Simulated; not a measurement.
# Ge2Zn2Y2, a composed functional: a self-consistent calculation at fixed positions

Program: an electronic-structure code (development build), plane waves with its own PAW datasets. The cell is a known structure type with other elements put in, then strained and with its atoms displaced. It was generated, and needn't be a real material.

## Input

Lengths are in Å, energies in eV and positions fractional. Keys for the starting density, mixing and convergence are left out.

```yaml
crystal:
  lattice:
    - [2.144258, 3.71118, 0.067494]
    - [-2.127006, 3.70122, 0.024957]
    - [0.070496, 0.08846, 7.138442]
  atoms:
    - { symbol: Ge, position: [0.335377, 0.33803, 0.834476] }
    - { symbol: Ge, position: [0.685139, 0.622695, 0.356747] }
    - { symbol: Zn, position: [0.357071, 0.383845, 0.240457] }
    - { symbol: Zn, position: [0.692027, 0.726664, 0.731506] }
    - { symbol: "Y", position: [0.046986, 0.958612, 0.034717] }
    - { symbol: "Y", position: [0.036451, 0.988054, 0.544177] }
kpoints:
  mp_grid: { grid: [3, 3, 2], shift: [0, 0, 0] }
magnetization:
  spin_polarized: false
scf:
  occupations: { method: fermi_dirac }
hamiltonian:
  pseudopotentials: { kind: paw }
  xc:
    exchange: hjs_pbesol
    correlation: pbesol
    exx: { coeff: 0.343, omega: 0.207 }
basis:
  ecutwfc: 420
```

## Result

The hybrid ran on the mesh above. Its free energy and density were then corrected to a 5×5×3 mesh, by adding the change that a PBEsol run showed between the two meshes.

- Free energy: -22773.4805 eV per cell, -3795.5801 eV per atom (its zero depends on the PAW datasets)
- Valence electrons: 74
- k-points at the start of the run: 10
- Spin: not polarised

Electrons near each atom are the smooth valence density's integral over a sphere (radii in Å: Ge 1.40, Zn 1.40, Y 1.40). The spheres may overlap, only waves up to 11 Å⁻¹ are summed, and the values aren't ionic charges.

| Atom | Electrons |
|---|---|
| Ge 1 | 13.20 |
| Ge 2 | 13.23 |
| Zn 3 | 11.54 |
| Zn 4 | 11.61 |
| Y 5 | 8.99 |
| Y 6 | 9.06 |

Long-wave Fourier components of the smooth valence density, as its integral over the cell times exp(-iG·r), in electrons:

| h k l | d, Å | Re | Im |
|---|---|---|---|
| 0 0 1 | 7.136 | -2.00 | 1.51 |
| 1 0 0 | 3.707 | -6.46 | -1.36 |
| 1 1 0 | 3.705 | -4.62 | 3.04 |
| 0 1 0 | 3.693 | -9.09 | 3.51 |
| 0 0 2 | 3.568 | -14.7 | 10.5 |
| 1 0 1 | 3.330 | -0.33 | -10.7 |
| 1 1 1 | 3.322 | -1.08 | 4.11 |
| 0 1 -1 | 3.286 | 2.81 | -16.0 |
| 0 1 1 | 3.274 | 0.10 | -2.29 |
| 1 1 -1 | 3.256 | 2.81 | 20.2 |
| 1 0 -1 | 3.251 | 0.15 | -13.4 |
| 1 0 2 | 2.610 | 16.5 | -11.3 |
| 1 1 2 | 2.603 | 18.2 | -15.7 |
| 0 1 -2 | 2.572 | 15.4 | 14.3 |

This state isn't known to be the ground state.
